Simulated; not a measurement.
# Ge2HoRu2, PBE: a self-consistent calculation at fixed positions

Program: an electronic-structure code (development build), plane waves with its own PAW datasets. The cell is a known structure type with other elements put in, then strained and with its atoms displaced. It was generated, and needn't be a real material.

## Input

Lengths are in Å, energies in eV and positions fractional. Keys for the starting density, mixing and convergence are left out.

```yaml
crystal:
  lattice:
    - [-0.009355, 4.17586, 0.04908]
    - [4.239201, -0.009355, -0.072656]
    - [2.199626, 2.026035, -4.808347]
  atoms:
    - { symbol: Ge, position: [0.373766, 0.422269, 0.205875] }
    - { symbol: Ge, position: [0.664039, 0.623537, 0.749467] }
    - { symbol: Ho, position: [0.071448, 0.020492, 0.975784] }
    - { symbol: Ru, position: [0.75649, 0.231284, 0.49119] }
    - { symbol: Ru, position: [0.224081, 0.734761, 0.511531] }
kpoints:
  mp_grid: { grid: [5, 5, 4], shift: [0.0, 0.5, 0.0] }
magnetization:
  spin_polarized: false
scf:
  occupations: { method: fermi_dirac }
  lower_state_search: "off"
hamiltonian:
  pseudopotentials: { kind: paw }
  xc: pbe
basis:
  ecutwfc: 420
```

## Result

- Free energy: -31665.7829 eV per cell, -6333.1566 eV per atom (its zero depends on the PAW datasets)
- Energy extrapolated to zero smearing: -31665.4076 eV per cell
- Valence electrons: 81
- k-points at the start of the run: 51
- Spin: not polarised

Electrons near each atom are the smooth valence density's integral over a sphere (radii in Å: Ge 1.40, Ho 1.40, Ru 1.40). The spheres may overlap, only waves up to 11 Å⁻¹ are summed, and the values aren't ionic charges.

| Atom | Electrons |
|---|---|
| Ge 1 | 13.51 |
| Ge 2 | 13.89 |
| Ho 3 | 19.02 |
| Ru 4 | 15.34 |
| Ru 5 | 15.42 |

Long-wave Fourier components of the smooth valence density, as the integral over the cell of the density times exp(-iG·r), in electrons:

| h k l | d, Å | Re | Im |
|---|---|---|---|
| 0 0 1 | 4.793 | -5.81 | 3.30 |
| 0 1 1 | 3.926 | -1.29 | 0.24 |
| 1 0 0 | 3.861 | 3.25 | -5.12 |
| 0 1 0 | 3.827 | -1.68 | 0.54 |
| 1 0 1 | 3.795 | -4.86 | -5.04 |
| 1 -1 0 | 2.980 | 12.3 | -2.93 |
| 1 1 1 | 2.968 | 12.3 | -11.0 |
| 0 1 2 | 2.595 | 25.1 | 3.82 |
| 1 -1 -1 | 2.579 | 24.5 | -5.82 |
| 1 0 -1 | 2.567 | 19.1 | -10.2 |
| 1 1 2 | 2.532 | 31.7 | -0.69 |
| 1 1 0 | 2.515 | 26.1 | -3.88 |
| 0 1 -1 | 2.510 | 20.1 | -5.48 |
| 1 0 2 | 2.509 | 17.7 | -0.70 |

This state isn't known to be the ground state. Spin polarisation was switched off, and a magnetic state may lie much lower.
